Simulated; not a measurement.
# Ti4Cr2B4, r2SCAN: a self-consistent calculation at fixed positions

Program: an electronic-structure code (development build), plane waves with its own PAW datasets. The cell is a known structure type with other elements put in, at an estimated volume. It was generated, and needn't be a real material.

## Input

Lengths are in Å, energies in eV and positions fractional. Keys for the starting density, mixing and convergence are left out.

```yaml
crystal:
  lattice:
    - [5.900363, 0.0, 0.0]
    - [0.0, 5.900363, 0.0]
    - [0.0, 0.0, 3.190278]
  atoms:
    - { symbol: Ti, position: [0.18, 0.68, 0.5] }
    - { symbol: Ti, position: [0.32, 0.18, 0.5] }
    - { symbol: Ti, position: [0.82, 0.32, 0.5] }
    - { symbol: Ti, position: [0.68, 0.82, 0.5] }
    - { symbol: Cr, position: [0.0, 0.0, 0.0] }
    - { symbol: Cr, position: [0.5, 0.5, 0.0] }
    - { symbol: B, position: [0.389, 0.889, 0.0] }
    - { symbol: B, position: [0.111, 0.389, 0.0] }
    - { symbol: B, position: [0.611, 0.111, 0.0] }
    - { symbol: B, position: [0.889, 0.611, 0.0] }
kpoints:
  mp_grid: { grid: [3, 3, 6], shift: [0.0, 0.0, 0.0] }
magnetization:
  spin_polarized: false
scf:
  occupations: { method: fermi_dirac }
  lower_state_search: "off"
hamiltonian:
  pseudopotentials: { kind: paw }
  xc: r2scan
basis:
  ecutwfc: 500
```

## Result

- Free energy: -17415.6159 eV per cell, -1741.5616 eV per atom (its zero depends on the PAW datasets)
- Energy extrapolated to zero smearing: -17415.5262 eV per cell
- Valence electrons: 88
- k-points at the start of the run: 12
- Spin: not polarised

Electrons near each atom are the smooth valence density's integral over a sphere (radii in Å: Ti 1.40, Cr 1.40, B 1.15). The spheres may overlap, only waves up to 11 Å⁻¹ are summed, and the values aren't ionic charges.

| Atom | Electrons |
|---|---|
| Ti 1 | 11.23 |
| Ti 2 | 11.23 |
| Ti 3 | 11.23 |
| Ti 4 | 11.23 |
| Cr 5 | 13.67 |
| Cr 6 | 13.67 |
| B 7 | 3.02 |
| B 8 | 3.02 |
| B 9 | 3.02 |
| B 10 | 3.02 |

Long-wave Fourier components of the smooth valence density, as its integral over the cell times exp(-iG·r), in electrons:

| h k l | d, Å | Re | Im |
|---|---|---|---|
| 1 1 0 | 4.172 | 11.1 | 0.00 |
| 1 -1 0 | 4.172 | 11.1 | 0.00 |
| 0 0 1 | 3.190 | -4.92 | 0.00 |
| 0 2 0 | 2.950 | 1.17 | 0.00 |
| 2 0 0 | 2.950 | 1.17 | 0.00 |
| 1 2 0 | 2.639 | -15.3 | 0.00 |
| 1 -2 0 | 2.639 | 15.3 | 0.00 |
| 2 1 0 | 2.639 | 15.3 | 0.00 |
| 2 -1 0 | 2.639 | -15.3 | 0.00 |
| 1 1 1 | 2.534 | 18.6 | 0.00 |
| 1 1 -1 | 2.534 | 18.6 | 0.00 |
| 1 -1 1 | 2.534 | 18.6 | 0.00 |
| 1 -1 -1 | 2.534 | 18.6 | 0.00 |
| 0 2 1 | 2.166 | 28.0 | 0.00 |

This state isn't known to be the ground state.
